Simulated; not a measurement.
# BaV2O3, r2SCAN with spin-orbit coupling: a self-consistent calculation at fixed positions

Program: an electronic-structure code (development build), plane waves with its own PAW datasets. The cell is a known structure type with other elements put in, at an estimated volume. It was generated, and needn't be a real material.

## Input

Lengths are in Å, energies in eV and positions fractional. Keys for the starting density, mixing and convergence are left out.

```yaml
crystal:
  lattice:
    - [0.0, 0.0, 3.493189]
    - [0.0, -4.312397, 0.0]
    - [5.392709, 2.156198, -1.746594]
  atoms:
    - { symbol: Ba, position: [0.5, 0.0, 0.0] }
    - { symbol: V, position: [0.1883, 0.6883, 0.3766], spin: 2, spin_axis: [0.88919, 0.35553, -0.28799] }
    - { symbol: V, position: [0.8117, 0.3117, 0.6234], spin: -2, spin_axis: [0.88919, 0.35553, -0.28799] }
    - { symbol: O, position: [0.203, 0.203, 0.406] }
    - { symbol: O, position: [0.797, 0.797, 0.594] }
    - { symbol: O, position: [0.0, 0.5, 0.0] }
kpoints:
  mp_grid: { grid: [5, 5, 4], shift: [0.0, 0.5, 0.0] }
magnetization:
  noncollinear: true
  spin_orbit: true
scf:
  occupations: { method: fermi_dirac }
hamiltonian:
  pseudopotentials: { kind: paw_fr }
  xc: r2scan
basis:
  ecutwfc: 500
```

## Result

- Free energy: -13495.1030 eV per cell, -2249.1838 eV per atom (its zero depends on the PAW datasets)
- Energy extrapolated to zero smearing: -13495.0786 eV per cell
- Valence electrons: 54
- k-points at the start of the run: 100
- Spin: spinor wavefunctions
- Total spin moment of the cell: about (0.0, 0.0, 0.0) μB

Electrons near each atom are the smooth valence density's integral over a sphere (radii in Å: Ba 1.40, V 1.40, O 0.95). The spheres may overlap, only waves up to 11 Å⁻¹ are summed, and the values aren't ionic charges. The spin moments are the program's own, under a smooth weight round each atom that overlaps its neighbours', so an atom can show some of a neighbour's spin and they needn't add up to the total.

| Atom | Electrons | Spin moment (x, y, z), μB |
|---|---|---|
| Ba 1 | 7.48 | 0.00, 0.00, 0.00 |
| V 2 | 12.33 | 1.85, 0.74, -0.60 |
| V 3 | 12.33 | -1.85, -0.74, 0.60 |
| O 4 | 5.74 | -0.01, -0.01, 0.00 |
| O 5 | 5.74 | 0.01, 0.01, 0.00 |
| O 6 | 5.72 | 0.00, 0.00, 0.00 |

Long-wave Fourier components of the smooth valence density, as its integral over the cell times exp(-iG·r), in electrons:

| h k l | d, Å | Re | Im |
|---|---|---|---|
| 0 0 1 | 5.393 | -12.5 | 0.00 |
| 0 1 0 | 4.004 | -4.39 | 0.00 |
| 0 1 -1 | 4.004 | -4.39 | 0.00 |
| 1 0 0 | 3.323 | 10.3 | 0.00 |
| 1 0 -1 | 3.323 | 10.3 | 0.00 |
| 0 1 1 | 2.761 | 6.40 | 0.00 |
| 0 1 -2 | 2.761 | 6.40 | 0.00 |
| 1 -1 0 | 2.714 | -14.1 | 0.00 |
| 1 1 -1 | 2.714 | -14.1 | 0.00 |
| 0 0 2 | 2.696 | 10.5 | 0.00 |
| 1 0 1 | 2.505 | -17.8 | 0.00 |
| 1 0 -2 | 2.505 | -17.8 | 0.00 |
| 1 1 0 | 2.425 | -2.16 | 0.00 |
| 1 -1 1 | 2.425 | -2.16 | 0.00 |

This state isn't known to be the ground state.
